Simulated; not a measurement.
# Ti2O4, a composed functional: a self-consistent calculation at fixed positions

Program: an electronic-structure code (development build), plane waves with its own PAW datasets. The cell is strained, with displaced atoms. It was generated, and needn't be a real material.

## Input

Lengths are in Å, energies in eV and positions fractional. Keys for the starting density, mixing and convergence are left out.

```yaml
crystal:
  lattice:
    - [-1.85533271, 1.837145, 4.75783159]
    - [1.86514826, -1.81884767, 4.75446028]
    - [1.87637883, 1.83989379, -4.75055883]
  atoms:
    - { symbol: Ti, position: [0.02824632, 0.99833016, 0.04023948], spin: 1.0 }
    - { symbol: Ti, position: [0.76925253, 0.23437273, 0.49448053], spin: 1.0 }
    - { symbol: O, position: [0.18669086, 0.20035482, 0.02108271] }
    - { symbol: O, position: [0.90616359, 0.4507628, 0.50681824] }
    - { symbol: O, position: [0.53992948, 0.07502792, 0.48728913] }
    - { symbol: O, position: [0.81998516, 0.79317571, 0.98355496] }
kpoints:
  mp_grid: { grid: [3, 3, 4], shift: [0, 0, 0] }
magnetization:
  spin_polarized: true
scf:
  occupations: { method: fermi_dirac, width: 0.0227 }
hamiltonian:
  pseudopotentials: { kind: paw }
  xc:
    exchange: pbe
    correlation: pbe
    exx: { coeff: 0.325, omega: 0.121 }
basis:
  ecutwfc: 420
```

## Result

The hybrid ran on the mesh above. Its free energy and density were then corrected to a 5×5×7 mesh, by adding the change that a PBE run showed between the two meshes.

- Free energy: -7272.1701 eV per cell, -1212.0283 eV per atom (its zero depends on the PAW datasets)
- Valence electrons: 48
- k-points at the start of the run: 19
- Spin: collinear, with every site's spin moment under 0.01 μB

Electrons near each atom are the smooth valence density's integral over a sphere (radii in Å: Ti 1.40, O 0.95). The spheres may overlap, only waves up to 11 Å⁻¹ are summed, and the values aren't ionic charges.

| Atom | Electrons |
|---|---|
| Ti 1 | 13.00 |
| Ti 2 | 13.04 |
| O 3 | 5.92 |
| O 4 | 6.04 |
| O 5 | 5.95 |
| O 6 | 6.00 |

Long-wave Fourier components of the smooth valence density, as its integral over the cell times exp(-iG·r), in electrons:

| h k l | d, Å | Re | Im |
|---|---|---|---|
| 1 1 -1 | 4.756 | -0.42 | 1.69 |
| 0 1 0 | 3.484 | 11.2 | -11.5 |
| 1 0 -1 | 3.479 | 12.4 | -11.7 |
| 1 0 0 | 3.434 | 11.9 | 10.2 |
| 0 1 -1 | 3.425 | 11.3 | 14.2 |
| 0 0 1 | 2.637 | -0.23 | -2.14 |
| 1 -1 0 | 2.608 | 0.24 | -2.17 |
| 1 2 -1 | 2.421 | -1.42 | -1.17 |
| 2 1 -2 | 2.417 | 1.12 | -0.76 |
| 2 1 -1 | 2.406 | -4.37 | 0.98 |
| 1 2 -2 | 2.397 | -1.54 | 3.32 |
| 2 2 -2 | 2.378 | 9.44 | 0.12 |
| 1 1 0 | 2.311 | 0.60 | -1.52 |
| 1 1 -2 | 2.302 | 2.24 | 1.02 |

This state isn't known to be the ground state.
